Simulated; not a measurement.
# CH4, HSE06: a self-consistent calculation at fixed positions

Program: an electronic-structure code (development build), plane waves with its own PAW datasets. The system is an isolated atom, molecule or cluster in a periodic box.

## Input

Lengths are in Å, energies in eV and positions fractional. Keys for the starting density, mixing and convergence are left out.

```yaml
crystal:
  lattice:
    - [12.405513, 0.0, 0.0]
    - [0.0, 12.417965, 0.0]
    - [0.0, 0.0, 12.2045]
  atoms:
    - { symbol: C, position: [0.499205598, 0.498446736, 0.501768561] }
    - { symbol: H, position: [0.472468716, 0.562347036, 0.554692205] }
    - { symbol: H, position: [0.438092253, 0.459702019, 0.461158002] }
    - { symbol: H, position: [0.561907747, 0.52643322, 0.445307795] }
    - { symbol: H, position: [0.544931914, 0.437652964, 0.554014347] }
kpoints:
  mp_grid: { grid: [1, 1, 1], shift: [0, 0, 0] }
magnetization:
  spin_polarized: false
scf:
  occupations: { method: methfessel_paxton, width: 0.0239 }
hamiltonian:
  pseudopotentials: { kind: paw }
  xc: hse06
basis:
  ecutwfc: 420
```

## Result

- Free energy: -315.7591 eV per cell, -63.1518 eV per atom (its zero depends on the PAW datasets)
- Valence electrons: 8
- k-points at the start of the run: 1
- Spin: not polarised

Electrons near each atom are the smooth valence density's integral over a sphere (radii in Å: C 1.06, H 0.66). The spheres may overlap, only waves up to 11 Å⁻¹ are summed, and the values aren't ionic charges.

| Atom | Electrons |
|---|---|
| C 1 | 4.64 |
| H 2 | 0.89 |
| H 3 | 0.96 |
| H 4 | 0.87 |
| H 5 | 0.82 |

Long-wave Fourier components of the smooth valence density, as its integral over the cell times exp(-iG·r), in electrons:

| h k l | d, Å | Re | Im |
|---|---|---|---|
| 0 1 0 | 12.418 | -7.59 | -0.12 |
| 1 0 0 | 12.405 | -7.59 | 0.08 |
| 0 0 1 | 12.204 | -7.57 | 0.13 |
| 1 1 0 | 8.776 | 7.22 | 0.03 |
| 1 -1 0 | 8.776 | 7.19 | -0.18 |
| 0 1 1 | 8.704 | 7.19 | 0.02 |
| 0 1 -1 | 8.704 | 7.19 | 0.21 |
| 1 0 1 | 8.700 | 7.19 | -0.21 |
| 1 0 -1 | 8.700 | 7.19 | 0.08 |
| 1 1 1 | 7.125 | -6.85 | 0.15 |
| 1 1 -1 | 7.125 | -6.83 | -0.23 |
| 1 -1 1 | 7.125 | -6.82 | 0.20 |
| 1 -1 -1 | 7.125 | -6.81 | 0.13 |
| 0 2 0 | 6.209 | 6.49 | 0.21 |

This state isn't known to be the ground state.
